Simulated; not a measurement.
# B4COCl6, PBE: a self-consistent calculation at fixed positions

Program: an electronic-structure code (development build), plane waves with its own PAW datasets. The cell matches entry 7111137 of the Crystallography Open Database, at 0.985 times its volume per atom.

## Input

Lengths are in Å, energies in eV and positions fractional. Keys for the starting density, mixing and convergence are left out.

```yaml
crystal:
  lattice:
    - [5.54644, 3.202241, 2.515716]
    - [-5.54644, 3.202241, 2.515716]
    - [0.0, -6.404482, 2.515716]
  atoms:
    - { symbol: B, position: [0.3011, 0.301, 0.3011] }
    - { symbol: B, position: [0.3183, 0.3183, 0.0671] }
    - { symbol: B, position: [0.0671, 0.3183, 0.3183] }
    - { symbol: B, position: [0.3183, 0.0671, 0.3183] }
    - { symbol: C, position: [0.5047, 0.5046, 0.5047] }
    - { symbol: O, position: [0.6484, 0.6483, 0.6484] }
    - { symbol: Cl, position: [0.11823, 0.11824, 0.79823] }
    - { symbol: Cl, position: [0.79823, 0.11823, 0.11824] }
    - { symbol: Cl, position: [0.11824, 0.79823, 0.11823] }
    - { symbol: Cl, position: [0.5373, 0.5373, 0.0806] }
    - { symbol: Cl, position: [0.0806, 0.5373, 0.5373] }
    - { symbol: Cl, position: [0.5373, 0.0806, 0.5373] }
kpoints:
  mp_grid: { grid: [3, 3, 3], shift: [0.5, 0.5, 0.5] }
magnetization:
  spin_polarized: false
scf:
  occupations: { method: fermi_dirac }
  lower_state_search: "off"
hamiltonian:
  pseudopotentials: { kind: paw }
  xc: pbe
basis:
  ecutwfc: 420
```

## Result

- Free energy: -7924.5305 eV per cell, -660.3775 eV per atom (its zero depends on the PAW datasets)
- Energy extrapolated to zero smearing: -7924.5305 eV per cell
- Valence electrons: 64
- k-points at the start of the run: 10
- Spin: not polarised

Electrons near each atom are the smooth valence density's integral over a sphere (radii in Å: B 1.15, C 1.06, O 0.95, Cl 1.28). The spheres may overlap, only waves up to 11 Å⁻¹ are summed, and the values aren't ionic charges.

| Atom | Electrons |
|---|---|
| B 1 | 3.82 |
| B 2 | 3.39 |
| B 3 | 3.39 |
| B 4 | 3.39 |
| C 5 | 5.28 |
| O 6 | 6.09 |
| Cl 7 | 6.36 |
| Cl 8 | 6.36 |
| Cl 9 | 6.36 |
| Cl 10 | 6.36 |
| Cl 11 | 6.36 |
| Cl 12 | 6.36 |

Long-wave Fourier components of the smooth valence density, as its integral over the cell times exp(-iG·r), in electrons:

| h k l | d, Å | Re | Im |
|---|---|---|---|
| 0 0 1 | 5.935 | -3.06 | -5.58 |
| 1 0 0 | 5.935 | -3.06 | -5.58 |
| 0 1 0 | 5.935 | -3.06 | -5.59 |
| 1 0 -1 | 5.546 | 8.93 | 0.00 |
| 0 1 -1 | 5.546 | 8.92 | 0.01 |
| 1 -1 0 | 5.546 | 8.92 | -0.01 |
| 1 1 -1 | 4.052 | 6.99 | 4.24 |
| 1 -1 -1 | 4.052 | 6.99 | -4.24 |
| 1 -1 1 | 4.052 | 6.99 | 4.24 |
| 0 1 1 | 3.512 | 1.52 | -0.60 |
| 1 1 0 | 3.512 | 1.52 | -0.60 |
| 1 0 1 | 3.512 | 1.52 | -0.60 |
| 1 0 -2 | 3.272 | -14.0 | -1.82 |
| 2 0 -1 | 3.272 | -14.0 | 1.82 |

This state isn't known to be the ground state.
